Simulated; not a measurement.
# F2S2Pr2Ho2Nb2O8, r2SCAN: a self-consistent calculation at fixed positions

Program: an electronic-structure code (development build), plane waves with its own PAW datasets. The cell is a stack of two films. It was generated, and needn't be a real material.

## Input

Lengths are in Å, energies in eV and positions fractional. Keys for the starting density, mixing and convergence are left out.

```yaml
crystal:
  lattice:
    - [7.286538, 0.108065, 0.027754]
    - [2.067634, 5.053793, -0.030881]
    - [0.030446, -0.060194, 8.015512]
  atoms:
    - { symbol: F, position: [0.094757, 0.8673, 0.163167] }
    - { symbol: F, position: [0.082629, 0.399978, 0.173241] }
    - { symbol: S, position: [0.730218, 0.797392, 0.117129] }
    - { symbol: S, position: [0.468536, 0.411337, 0.227769] }
    - { symbol: Pr, position: [0.354707, 0.91747, 0.28216], spin: 2.0 }
    - { symbol: Pr, position: [0.862514, 0.239539, 0.109301], spin: 2.0 }
    - { symbol: Ho, position: [0.400803, 0.864001, 0.734931], spin: 4.0 }
    - { symbol: Ho, position: [0.762014, 0.218116, 0.586589], spin: 4.0 }
    - { symbol: Nb, position: [0.162994, 0.497997, 0.474527], spin: -1.0 }
    - { symbol: Nb, position: [0.975968, 0.580259, 0.862745], spin: -1.0 }
    - { symbol: O, position: [0.096991, 0.312683, 0.623891] }
    - { symbol: O, position: [0.308813, 0.657602, 0.895529] }
    - { symbol: O, position: [0.067237, 0.826866, 0.675521] }
    - { symbol: O, position: [0.17742, 0.223103, 0.90481] }
    - { symbol: O, position: [0.55508, 0.984163, 0.501532] }
    - { symbol: O, position: [0.729702, 0.591063, 0.743604] }
    - { symbol: O, position: [0.60415, 0.133083, 0.797422] }
    - { symbol: O, position: [0.436763, 0.545655, 0.54323] }
kpoints:
  mp_grid: { grid: [3, 4, 3], shift: [0.5, 0.5, 0.0] }
magnetization:
  spin_polarized: true
scf:
  occupations: { method: cold, width: 0.0102 }
hamiltonian:
  pseudopotentials: { kind: paw }
  xc: r2scan
basis:
  ecutwfc: 500
```

## Result

- Free energy: -53681.0124 eV per cell, -2982.2785 eV per atom (its zero depends on the PAW datasets)
- Energy extrapolated to zero smearing: -53681.0124 eV per cell
- Valence electrons: 168
- k-points at the start of the run: 18
- Spin: collinear
- Total spin moment of the cell: about 12.0 μB

Electrons near each atom are the smooth valence density's integral over a sphere (radii in Å: F 0.96, S 1.32, Pr 1.40, Ho 1.40, Nb 1.40, O 0.95). The spheres may overlap, only waves up to 11 Å⁻¹ are summed, and the values aren't ionic charges. The spin moments are the program's own, from other spheres that don't overlap.

| Atom | Electrons | Spin moment, μB |
|---|---|---|
| F 1 | 6.79 | -0.02 |
| F 2 | 6.75 | -0.01 |
| S 3 | 5.38 | -0.05 |
| S 4 | 5.36 | 0.05 |
| Pr 5 | 10.48 | 1.90 |
| Pr 6 | 10.53 | 1.84 |
| Ho 7 | 18.95 | 3.96 |
| Ho 8 | 18.76 | 3.89 |
| Nb 9 | 11.57 | -0.29 |
| Nb 10 | 11.18 | 0.00 |
| O 11 | 5.81 | 0.02 |
| O 12 | 5.52 | 0.59 |
| O 13 | 5.59 | 0.04 |
| O 14 | 5.63 | 0.00 |
| O 15 | 5.57 | -0.08 |
| O 16 | 5.68 | 0.00 |
| O 17 | 5.52 | -0.01 |
| O 18 | 5.65 | 0.04 |

Long-wave Fourier components of the smooth valence density, as its integral over the cell times exp(-iG·r), in electrons:

| h k l | d, Å | Re | Im |
|---|---|---|---|
| 0 0 1 | 8.015 | -11.5 | 26.5 |
| 1 0 0 | 6.703 | 2.64 | -10.4 |
| 1 0 1 | 5.175 | 9.78 | -10.0 |
| 1 0 -1 | 5.109 | 21.3 | 6.49 |
| 1 1 0 | 5.090 | 3.80 | -12.1 |
| 0 1 0 | 5.022 | -0.77 | -0.91 |
| 1 1 -1 | 4.308 | -15.8 | -6.24 |
| 1 1 1 | 4.286 | -3.03 | -9.39 |
| 0 1 -1 | 4.285 | 5.85 | 7.41 |
| 0 1 1 | 4.227 | -8.37 | 9.91 |
| 0 0 2 | 4.007 | -16.3 | -25.7 |
| 2 1 0 | 3.491 | -15.9 | 24.1 |
| 1 0 2 | 3.459 | 29.4 | -0.60 |
| 1 -1 0 | 3.425 | -43.4 | 16.8 |

This state isn't known to be the ground state. An open f shell has many self-consistent states, and a run often ends in a higher one.
